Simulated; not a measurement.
# Bi2Te2Se, r2SCAN: a self-consistent calculation at fixed positions

Program: an electronic-structure code (development build), plane waves with its own PAW datasets. The cell is a known structure type with other elements put in, at an estimated volume. It was generated, and needn't be a real material.

## Input

Lengths are in Å, energies in eV and positions fractional. Keys for the starting density, mixing and convergence are left out.

```yaml
crystal:
  lattice:
    - [0.0, -2.220619, 3.73214]
    - [0.90922, -2.02595, -3.73214]
    - [10.371518, 0.0, 0.0]
  atoms:
    - { symbol: Bi, position: [0.608, 0.216, 0.176] }
    - { symbol: Bi, position: [0.392, 0.784, 0.824] }
    - { symbol: Te, position: [0.212, 0.424, 0.364] }
    - { symbol: Te, position: [0.788, 0.576, 0.636] }
    - { symbol: Se, position: [0.0, 0.0, 0.0] }
kpoints:
  mp_grid: { grid: [5, 5, 2], shift: [0.0, 0.5, 0.5] }
magnetization:
  spin_polarized: false
scf:
  occupations: { method: fermi_dirac }
  lower_state_search: "off"
hamiltonian:
  pseudopotentials: { kind: paw }
  xc: r2scan
basis:
  ecutwfc: 500
```

## Result

- Free energy: -44291.4155 eV per cell, -8858.2831 eV per atom (its zero depends on the PAW datasets)
- Energy extrapolated to zero smearing: -44291.4150 eV per cell
- Valence electrons: 78
- k-points at the start of the run: 15
- Spin: not polarised

Electrons near each atom are the smooth valence density's integral over a sphere (radii in Å: Bi 1.40, Te 1.40, Se 1.40). The spheres may overlap, only waves up to 11 Å⁻¹ are summed, and the values aren't ionic charges.

| Atom | Electrons |
|---|---|
| Bi 1 | 12.63 |
| Bi 2 | 12.63 |
| Te 3 | 14.01 |
| Te 4 | 14.01 |
| Se 5 | 15.00 |

Long-wave Fourier components of the smooth valence density, as its integral over the cell times exp(-iG·r), in electrons:

| h k l | d, Å | Re | Im |
|---|---|---|---|
| 0 0 1 | 10.064 | 8.01 | 0.00 |
| 0 0 2 | 5.032 | -3.56 | 0.00 |
| 0 1 1 | 3.732 | 2.68 | 0.00 |
| 1 0 0 | 3.732 | 2.68 | 0.00 |
| 1 -1 0 | 3.732 | 2.68 | 0.00 |
| 1 0 1 | 3.649 | -3.19 | 0.00 |
| 0 1 0 | 3.649 | -3.19 | 0.00 |
| 1 -1 -1 | 3.649 | -3.19 | 0.00 |
| 1 0 -1 | 3.366 | 7.67 | 0.00 |
| 0 1 2 | 3.366 | 7.67 | 0.00 |
| 1 -1 1 | 3.366 | 7.67 | 0.00 |
| 0 0 3 | 3.355 | 11.7 | 0.00 |
| 1 0 2 | 3.192 | 45.8 | 0.00 |
| 0 1 -1 | 3.192 | 45.8 | 0.00 |

This state isn't known to be the ground state.
